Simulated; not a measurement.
# Pd3PtSc2Ga2, PBE: a self-consistent calculation at fixed positions

Program: an electronic-structure code (development build), plane waves with its own PAW datasets. The cell is a crystal's, with a point defect. It was generated, and needn't be a real material.

## Input

Lengths are in Å, energies in eV and positions fractional. Keys for the starting density, mixing and convergence are left out.

```yaml
crystal:
  lattice:
    - [-3.263863, -0.043094, 3.188364]
    - [3.352874, -0.005047, 3.277374]
    - [0.038046, 6.364958, -0.048141]
  atoms:
    - { symbol: Pd, position: [0.970862, 0.520564, 0.233933] }
    - { symbol: Pd, position: [0.484142, 0.974601, 0.743742] }
    - { symbol: Pd, position: [0.017934, 0.522392, 0.746233] }
    - { symbol: Pt, position: [0.50461, 0.985522, 0.267318] }
    - { symbol: Sc, position: [0.030317, 0.994381, 0.484924] }
    - { symbol: Sc, position: [0.534744, 0.478984, 0.000909] }
    - { symbol: Ga, position: [0.032839, 0.991967, 0.996188] }
    - { symbol: Ga, position: [0.468962, 0.52257, 0.503632] }
kpoints:
  mp_grid: { grid: [4, 4, 3], shift: [0.5, 0.5, 0.0] }
magnetization:
  spin_polarized: false
scf:
  occupations: { method: fermi_dirac }
  lower_state_search: "off"
hamiltonian:
  pseudopotentials: { kind: paw }
  xc: pbe
basis:
  ecutwfc: 420
```

## Result

- Free energy: -45285.8239 eV per cell, -5660.7280 eV per atom (its zero depends on the PAW datasets)
- Energy extrapolated to zero smearing: -45285.7570 eV per cell
- Valence electrons: 120
- k-points at the start of the run: 24
- Spin: not polarised

Electrons near each atom are the smooth valence density's integral over a sphere (radii in Å: Pd 1.40, Pt 1.40, Sc 1.40, Ga 1.40). The spheres may overlap, only waves up to 11 Å⁻¹ are summed, and the values aren't ionic charges.

| Atom | Electrons |
|---|---|
| Pd 1 | 17.34 |
| Pd 2 | 17.36 |
| Pd 3 | 17.34 |
| Pt 4 | 17.02 |
| Sc 5 | 9.73 |
| Sc 6 | 9.67 |
| Ga 7 | 12.01 |
| Ga 8 | 12.06 |

Long-wave Fourier components of the smooth valence density, as its integral over the cell times exp(-iG·r), in electrons:

| h k l | d, Å | Re | Im |
|---|---|---|---|
| 0 0 1 | 6.364 | -1.09 | 0.01 |
| 0 1 0 | 4.687 | -0.20 | 9.01 |
| 1 0 0 | 4.561 | 0.20 | -4.15 |
| 0 1 -1 | 3.779 | 3.47 | -2.07 |
| 0 1 1 | 3.770 | 1.12 | -2.43 |
| 1 0 -1 | 3.741 | 2.54 | 4.25 |
| 1 0 1 | 3.674 | 13.8 | 2.15 |
| 1 -1 0 | 3.307 | -17.4 | -5.24 |
| 1 1 0 | 3.232 | -15.7 | -4.08 |
| 0 0 2 | 3.182 | -15.7 | -0.32 |
| 1 -1 -1 | 2.949 | 3.59 | -4.75 |
| 1 -1 1 | 2.920 | -2.00 | -8.18 |
| 1 1 -1 | 2.899 | 1.94 | -0.99 |
| 1 1 1 | 2.864 | -0.62 | -1.81 |

This state isn't known to be the ground state.
